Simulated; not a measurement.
# I2Sb2Se4Mn2, PBE: a self-consistent calculation at fixed positions

Program: an electronic-structure code (development build), plane waves with its own PAW datasets. The cell matches entry 2013470 of the Crystallography Open Database, at 0.993 times its volume per atom.

## Input

Lengths are in Å, energies in eV and positions fractional. Keys for the starting density, mixing and convergence are left out.

```yaml
crystal:
  lattice:
    - [0.0, 4.02626, 0.0]
    - [6.643593, -2.01313, 0.0]
    - [0.223435, 0.0, -10.078388]
  atoms:
    - { symbol: I, position: [0.36336, 0.72672, 0.9229] }
    - { symbol: I, position: [0.63664, 0.27328, 0.0771] }
    - { symbol: Sb, position: [0.29385, 0.5877, 0.31524] }
    - { symbol: Sb, position: [0.70615, 0.4123, 0.68476] }
    - { symbol: Se, position: [0.07442, 0.14884, 0.74199] }
    - { symbol: Se, position: [0.92558, 0.85116, 0.25801] }
    - { symbol: Se, position: [0.3611, 0.7222, 0.55477] }
    - { symbol: Se, position: [0.6389, 0.2778, 0.44523] }
    - { symbol: Mn, position: [0.0, 0.0, 0.5] }
    - { symbol: Mn, position: [0.0, 0.0, 0.0] }
kpoints:
  mp_grid: { grid: [5, 3, 2], shift: [0.5, 0.5, 0.0] }
magnetization:
  spin_polarized: false
scf:
  occupations: { method: fermi_dirac }
  lower_state_search: "off"
hamiltonian:
  pseudopotentials: { kind: paw }
  xc: pbe
basis:
  ecutwfc: 420
```

## Result

- Free energy: -57667.9715 eV per cell, -5766.7971 eV per atom (its zero depends on the PAW datasets)
- Energy extrapolated to zero smearing: -57667.7064 eV per cell
- Valence electrons: 158
- k-points at the start of the run: 16
- Spin: not polarised

Electrons near each atom are the smooth valence density's integral over a sphere (radii in Å: I 1.40, Sb 1.40, Se 1.40, Mn 1.40). The spheres may overlap, only waves up to 11 Å⁻¹ are summed, and the values aren't ionic charges.

| Atom | Electrons |
|---|---|
| I 1 | 15.06 |
| I 2 | 15.06 |
| Sb 3 | 12.97 |
| Sb 4 | 12.97 |
| Se 5 | 14.95 |
| Se 6 | 14.95 |
| Se 7 | 14.95 |
| Se 8 | 14.95 |
| Mn 9 | 14.04 |
| Mn 10 | 14.06 |

Long-wave Fourier components of the smooth valence density, as its integral over the cell times exp(-iG·r), in electrons:

| h k l | d, Å | Re | Im |
|---|---|---|---|
| 0 0 1 | 10.078 | -13.2 | 0.00 |
| 0 1 0 | 6.642 | 13.1 | 0.00 |
| 0 1 1 | 5.603 | 20.4 | 0.00 |
| 0 1 -1 | 5.490 | -3.45 | 0.00 |
| 0 0 2 | 5.039 | 19.2 | 0.00 |
| 0 1 2 | 4.058 | 1.35 | 0.00 |
| 0 1 -2 | 3.972 | 30.5 | 0.00 |
| 1 0 0 | 3.853 | 8.26 | 0.00 |
| 1 -1 0 | 3.853 | 8.26 | 0.00 |
| 1 0 1 | 3.607 | 9.71 | 0.00 |
| 1 -1 -1 | 3.607 | 9.71 | 0.00 |
| 1 0 -1 | 3.591 | -5.31 | 0.00 |
| 1 -1 1 | 3.591 | -5.31 | 0.00 |
| 0 0 3 | 3.360 | 12.2 | 0.00 |

This state isn't known to be the ground state.
